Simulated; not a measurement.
# CoSe4Cu2Sn, a composed functional: a self-consistent calculation at fixed positions

Program: an electronic-structure code (development build), plane waves with its own PAW datasets. The cell is a crystal's, with a point defect. It was generated, and needn't be a real material.

## Input

Lengths are in Å, energies in eV and positions fractional. Keys for the starting density, mixing and convergence are left out.

```yaml
crystal:
  lattice:
    - [0.013722, 5.793622, 0.007735]
    - [5.843625, 0.013722, 0.073179]
    - [2.855627, 2.895951, -5.757493]
  atoms:
    - { symbol: Co, position: [0.997148, 0.999682, 0.000606] }
    - { symbol: Se, position: [0.376266, 0.345902, 0.741287] }
    - { symbol: Cu, position: [0.619728, 0.127439, 0.251355] }
    - { symbol: Se, position: [0.887625, 0.887076, 0.738555] }
    - { symbol: Se, position: [0.126426, 0.653124, 0.243588] }
    - { symbol: Sn, position: [0.499276, 0.516003, 0.003142] }
    - { symbol: Se, position: [0.738674, 0.26939, 0.506723] }
    - { symbol: Cu, position: [0.268206, 0.750001, 0.489861] }
kpoints:
  mp_grid: { grid: [4, 4, 3], shift: [0.5, 0.0, 0.0] }
magnetization:
  spin_polarized: false
scf:
  occupations: { method: fermi_dirac, width: 0.048 }
  lower_state_search: "off"
hamiltonian:
  pseudopotentials: { kind: paw }
  xc: { exchange: { rpbe: 0.23, pbe: 0.77 }, correlation: pbesol }
total_charge: 2
basis:
  ecutwfc: 420
```

## Result

- Free energy: -46351.8175 eV per cell, -5793.9772 eV per atom (its zero depends on the PAW datasets)
- Energy extrapolated to zero smearing: -46351.7880 eV per cell
- Valence electrons: 131
- k-points at the start of the run: 24
- Spin: not polarised

Electrons near each atom are the smooth valence density's integral over a sphere (radii in Å: Co 1.39, Se 1.40, Cu 1.40, Sn 1.40). The spheres may overlap, only waves up to 11 Å⁻¹ are summed, and the values aren't ionic charges.

| Atom | Electrons |
|---|---|
| Co 1 | 16.19 |
| Se 2 | 15.00 |
| Cu 3 | 18.25 |
| Se 4 | 14.87 |
| Se 5 | 14.94 |
| Sn 6 | 12.16 |
| Se 7 | 14.89 |
| Cu 8 | 18.21 |

Long-wave Fourier components of the smooth valence density, as its integral over the cell times exp(-iG·r), in electrons:

| h k l | d, Å | Re | Im |
|---|---|---|---|
| 0 0 1 | 5.797 | -5.73 | -4.23 |
| 0 1 0 | 5.271 | 9.06 | 1.33 |
| 1 0 0 | 5.188 | -1.24 | -1.97 |
| 1 0 1 | 5.177 | 8.07 | 6.85 |
| 0 1 1 | 5.165 | 7.97 | -3.22 |
| 1 1 1 | 4.123 | -0.75 | -2.48 |
| 1 -1 0 | 4.104 | -7.97 | -4.78 |
| 1 1 0 | 3.392 | 50.5 | 46.8 |
| 1 -1 1 | 3.375 | 46.4 | 51.5 |
| 1 1 2 | 3.329 | 50.3 | -51.5 |
| 1 -1 -1 | 3.325 | 46.6 | -48.0 |
| 0 1 -1 | 3.261 | 3.33 | -0.79 |
| 1 0 -1 | 3.219 | 5.74 | -0.46 |
| 1 0 2 | 3.211 | 6.66 | -6.04 |

This state isn't known to be the ground state.
